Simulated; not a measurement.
# GaNBa3, r2SCAN: a self-consistent calculation at fixed positions

Program: an electronic-structure code (development build), plane waves with its own PAW datasets. The cell is a known structure type with other elements put in, at an estimated volume. It was generated, and needn't be a real material.

## Input

Lengths are in Å, energies in eV and positions fractional. Keys for the starting density, mixing and convergence are left out.

```yaml
crystal:
  lattice:
    - [5.112028, 0.0, 0.0]
    - [0.0, 5.112028, 0.0]
    - [0.0, 0.0, 5.112028]
  atoms:
    - { symbol: Ga, position: [0.0, 0.0, 0.0] }
    - { symbol: "N", position: [0.5, 0.5, 0.5] }
    - { symbol: Ba, position: [0.5, 0.5, 0.0] }
    - { symbol: Ba, position: [0.0, 0.5, 0.5] }
    - { symbol: Ba, position: [0.5, 0.0, 0.5] }
kpoints:
  mp_grid: { grid: [4, 4, 4], shift: [0.0, 0.0, 0.0] }
magnetization:
  spin_polarized: false
scf:
  occupations: { method: methfessel_paxton, width: 0.0488 }
  lower_state_search: "off"
hamiltonian:
  pseudopotentials: { kind: paw }
  xc: r2scan
basis:
  ecutwfc: 500
```

## Result

- Free energy: -22069.4359 eV per cell, -4413.8872 eV per atom (its zero depends on the PAW datasets)
- Energy extrapolated to zero smearing: -22069.4346 eV per cell
- Valence electrons: 48
- k-points at the start of the run: 10
- Spin: not polarised

Electrons near each atom are the smooth valence density's integral over a sphere (radii in Å: Ga 1.40, N 1.02, Ba 1.40). The spheres may overlap, only waves up to 11 Å⁻¹ are summed, and the values aren't ionic charges.

| Atom | Electrons |
|---|---|
| Ga 1 | 11.87 |
| N 2 | 4.88 |
| Ba 3 | 7.52 |
| Ba 4 | 7.52 |
| Ba 5 | 7.52 |

Long-wave Fourier components of the smooth valence density, as its integral over the cell times exp(-iG·r), in electrons:

| h k l | d, Å | Re | Im |
|---|---|---|---|
| 0 0 1 | 5.112 | 0.12 | 0.00 |
| 0 1 0 | 5.112 | 0.12 | 0.00 |
| 1 0 0 | 5.112 | 0.12 | 0.00 |
| 0 1 1 | 3.615 | 9.59 | 0.00 |
| 0 1 -1 | 3.615 | 9.59 | 0.00 |
| 1 0 1 | 3.615 | 9.59 | 0.00 |
| 1 0 -1 | 3.615 | 9.59 | 0.00 |
| 1 1 0 | 3.615 | 9.59 | 0.00 |
| 1 -1 0 | 3.615 | 9.59 | 0.00 |
| 1 1 1 | 2.951 | 15.4 | 0.00 |
| 1 1 -1 | 2.951 | 15.4 | 0.00 |
| 1 -1 1 | 2.951 | 15.4 | 0.00 |
| 1 -1 -1 | 2.951 | 15.4 | 0.00 |
| 0 0 2 | 2.556 | 18.5 | 0.00 |

This state isn't known to be the ground state.
